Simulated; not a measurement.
# Hf2Se6Ag2, r2SCAN: a self-consistent calculation at fixed positions

Program: an electronic-structure code (development build), plane waves with its own PAW datasets. The cell is a known structure type with other elements put in, at an estimated volume. It was generated, and needn't be a real material.

## Input

Lengths are in Å, energies in eV and positions fractional. Keys for the starting density, mixing and convergence are left out.

```yaml
crystal:
  lattice:
    - [3.520183, 0.0, 0.0]
    - [1.760092, -7.331742, 0.0]
    - [0.0, 0.0, -8.080726]
  atoms:
    - { symbol: Hf, position: [0.2621, 0.4758, 0.75] }
    - { symbol: Hf, position: [0.7379, 0.5242, 0.25] }
    - { symbol: Se, position: [0.893, 0.214, 0.75] }
    - { symbol: Se, position: [0.107, 0.786, 0.25] }
    - { symbol: Ag, position: [0.0, 0.0, 0.5] }
    - { symbol: Ag, position: [0.0, 0.0, 0.0] }
    - { symbol: Se, position: [0.672, 0.656, 0.575] }
    - { symbol: Se, position: [0.328, 0.344, 0.075] }
    - { symbol: Se, position: [0.328, 0.344, 0.425] }
    - { symbol: Se, position: [0.672, 0.656, 0.925] }
kpoints:
  mp_grid: { grid: [5, 3, 3], shift: [0.0, 0.0, 0.0] }
magnetization:
  spin_polarized: false
scf:
  occupations: { method: fermi_dirac }
  lower_state_search: "off"
hamiltonian:
  pseudopotentials: { kind: paw }
  xc: r2scan
basis:
  ecutwfc: 500
```

## Result

- Free energy: -79550.2139 eV per cell, -7955.0214 eV per atom (its zero depends on the PAW datasets)
- Energy extrapolated to zero smearing: -79550.1293 eV per cell
- Valence electrons: 186
- k-points at the start of the run: 16
- Spin: not polarised

Electrons near each atom are the smooth valence density's integral over a sphere (radii in Å: Hf 1.40, Se 1.40, Ag 1.40). The spheres may overlap, only waves up to 11 Å⁻¹ are summed, and the values aren't ionic charges.

| Atom | Electrons |
|---|---|
| Hf 1 | 24.23 |
| Hf 2 | 24.23 |
| Se 3 | 15.26 |
| Se 4 | 15.26 |
| Ag 5 | 18.00 |
| Ag 6 | 18.00 |
| Se 7 | 15.21 |
| Se 8 | 15.21 |
| Se 9 | 15.21 |
| Se 10 | 15.21 |

Long-wave Fourier components of the smooth valence density, as its integral over the cell times exp(-iG·r), in electrons:

| h k l | d, Å | Re | Im |
|---|---|---|---|
| 0 1 0 | 7.332 | -38.6 | 0.00 |
| 0 1 1 | 5.430 | 13.0 | 0.00 |
| 0 1 -1 | 5.430 | -13.0 | 0.00 |
| 0 0 2 | 4.040 | -6.33 | 0.00 |
| 0 2 0 | 3.666 | 25.3 | 0.00 |
| 0 1 2 | 3.539 | 44.8 | 0.00 |
| 0 1 -2 | 3.539 | 44.8 | 0.00 |
| 1 0 0 | 3.423 | 20.9 | 0.00 |
| 1 1 0 | 3.423 | 20.9 | 0.00 |
| 0 2 1 | 3.338 | 18.5 | 0.00 |
| 0 2 -1 | 3.338 | -18.5 | 0.00 |
| 1 0 1 | 3.152 | 3.71 | 0.00 |
| 1 0 -1 | 3.152 | -3.71 | 0.00 |
| 1 1 1 | 3.152 | -3.71 | 0.00 |

This state isn't known to be the ground state.
